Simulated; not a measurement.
# Si4Ce2Mn2, PBE: a self-consistent calculation at fixed positions

Program: an electronic-structure code (development build), plane waves with its own PAW datasets. The cell is strained, with displaced atoms. It was generated, and needn't be a real material.

## Input

Lengths are in Å, energies in eV and positions fractional. Keys for the starting density, mixing and convergence are left out.

```yaml
crystal:
  lattice:
    - [4.029435, -0.002324, -0.011399]
    - [2.01967, -8.576465, 0.002005]
    - [0.011186, 0.003548, -3.944341]
  atoms:
    - { symbol: Si, position: [0.437983, 0.087214, 0.766155] }
    - { symbol: Si, position: [0.528708, 0.934139, 0.285164] }
    - { symbol: Ce, position: [0.108101, 0.802336, 0.72004] }
    - { symbol: Ce, position: [0.904744, 0.200956, 0.271071] }
    - { symbol: Si, position: [0.336364, 0.355185, 0.765642] }
    - { symbol: Si, position: [0.639502, 0.647958, 0.259021] }
    - { symbol: Mn, position: [0.743029, 0.4912, 0.754904] }
    - { symbol: Mn, position: [0.234852, 0.510414, 0.232946] }
kpoints:
  mp_grid: { grid: [5, 2, 5], shift: [0.5, 0.5, 0.0] }
magnetization:
  spin_polarized: false
scf:
  occupations: { method: fermi_dirac }
  lower_state_search: "off"
hamiltonian:
  pseudopotentials: { kind: paw }
  xc: pbe
basis:
  ecutwfc: 420
```

## Result

- Free energy: -23496.1874 eV per cell, -2937.0234 eV per atom (its zero depends on the PAW datasets)
- Energy extrapolated to zero smearing: -23495.9489 eV per cell
- Valence electrons: 70
- k-points at the start of the run: 25
- Spin: not polarised

Electrons near each atom are the smooth valence density's integral over a sphere (radii in Å: Si 1.40, Ce 1.40, Mn 1.40). The spheres may overlap, only waves up to 11 Å⁻¹ are summed, and the values aren't ionic charges.

| Atom | Electrons |
|---|---|
| Si 1 | 3.74 |
| Si 2 | 3.68 |
| Ce 3 | 9.43 |
| Ce 4 | 9.44 |
| Si 5 | 3.95 |
| Si 6 | 3.84 |
| Mn 7 | 14.86 |
| Mn 8 | 14.87 |

Long-wave Fourier components of the smooth valence density, as its integral over the cell times exp(-iG·r), in electrons:

| h k l | d, Å | Re | Im |
|---|---|---|---|
| 0 1 0 | 8.575 | -20.0 | -0.30 |
| 0 2 0 | 4.288 | 14.3 | -0.33 |
| 0 0 1 | 3.944 | -0.68 | 0.03 |
| 1 1 0 | 3.924 | 6.84 | -0.73 |
| 1 0 0 | 3.922 | 5.37 | -0.97 |
| 0 1 -1 | 3.586 | 3.13 | -0.64 |
| 0 1 1 | 3.581 | -8.05 | -0.80 |
| 1 2 0 | 3.295 | -4.71 | 0.28 |
| 1 -1 0 | 3.292 | -4.36 | -0.15 |
| 0 2 -1 | 2.905 | 10.2 | -0.42 |
| 0 2 1 | 2.900 | -5.37 | -0.36 |
| 0 3 0 | 2.858 | -24.6 | 0.42 |
| 1 0 1 | 2.789 | -14.0 | -2.24 |
| 1 1 1 | 2.789 | 12.4 | 2.23 |

This state isn't known to be the ground state.
